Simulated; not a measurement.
# K2Na2S2, a composed functional: a self-consistent calculation at fixed positions

Program: an electronic-structure code (development build), plane waves with its own PAW datasets. The cell is a known structure type with other elements put in, at an estimated volume. It was generated, and needn't be a real material.

## Input

Lengths are in Å, energies in eV and positions fractional. Keys for the starting density, mixing and convergence are left out.

```yaml
crystal:
  lattice:
    - [4.546362, 0.0, 0.0]
    - [0.0, 4.546362, 0.0]
    - [0.0, 0.0, 7.318133]
  atoms:
    - { symbol: K, position: [0.0, 0.5, 0.6493] }
    - { symbol: K, position: [0.5, 0.0, 0.3507] }
    - { symbol: Na, position: [0.0, 0.0, 0.0] }
    - { symbol: Na, position: [0.5, 0.5, 0.0] }
    - { symbol: S, position: [0.0, 0.5, 0.2056] }
    - { symbol: S, position: [0.5, 0.0, 0.7944] }
kpoints:
  mp_grid: { grid: [4, 4, 3], shift: [0.0, 0.0, 0.0] }
magnetization:
  spin_polarized: false
scf:
  occupations: { method: fermi_dirac }
  lower_state_search: "off"
hamiltonian:
  pseudopotentials: { kind: paw }
  xc: { exchange: { rpw86: 0.83, b88: 0.17 }, correlation: lyp }
basis:
  ecutwfc: 420
```

## Result

- Free energy: -7938.0641 eV per cell, -1323.0107 eV per atom (its zero depends on the PAW datasets)
- Energy extrapolated to zero smearing: -7938.0641 eV per cell
- Valence electrons: 48
- k-points at the start of the run: 12
- Spin: not polarised

Electrons near each atom are the smooth valence density's integral over a sphere (radii in Å: K 1.40, Na 1.40, S 1.32). The spheres may overlap, only waves up to 11 Å⁻¹ are summed, and the values aren't ionic charges.

| Atom | Electrons |
|---|---|
| K 1 | 7.84 |
| K 2 | 7.84 |
| Na 3 | 8.43 |
| Na 4 | 8.43 |
| S 5 | 5.33 |
| S 6 | 5.33 |

Long-wave Fourier components of the smooth valence density, as the integral over the cell of the density times exp(-iG·r), in electrons:

| h k l | d, Å | Re | Im |
|---|---|---|---|
| 0 0 1 | 7.318 | 10.4 | 0.00 |
| 0 1 1 | 3.862 | 0.00 | -2.29 |
| 0 1 -1 | 3.862 | 0.00 | 2.29 |
| 1 0 1 | 3.862 | 0.00 | 2.29 |
| 1 0 -1 | 3.862 | 0.00 | -2.29 |
| 0 0 2 | 3.659 | 4.49 | 0.00 |
| 1 1 0 | 3.215 | -3.13 | 0.00 |
| 1 -1 0 | 3.215 | -3.13 | 0.00 |
| 1 1 1 | 2.943 | 17.7 | 0.00 |
| 1 1 -1 | 2.943 | 17.7 | 0.00 |
| 1 -1 1 | 2.943 | 17.7 | 0.00 |
| 1 -1 -1 | 2.943 | 17.7 | 0.00 |
| 0 1 2 | 2.850 | 0.00 | 11.8 |
| 0 1 -2 | 2.850 | 0.00 | -11.8 |

This state isn't known to be the ground state.
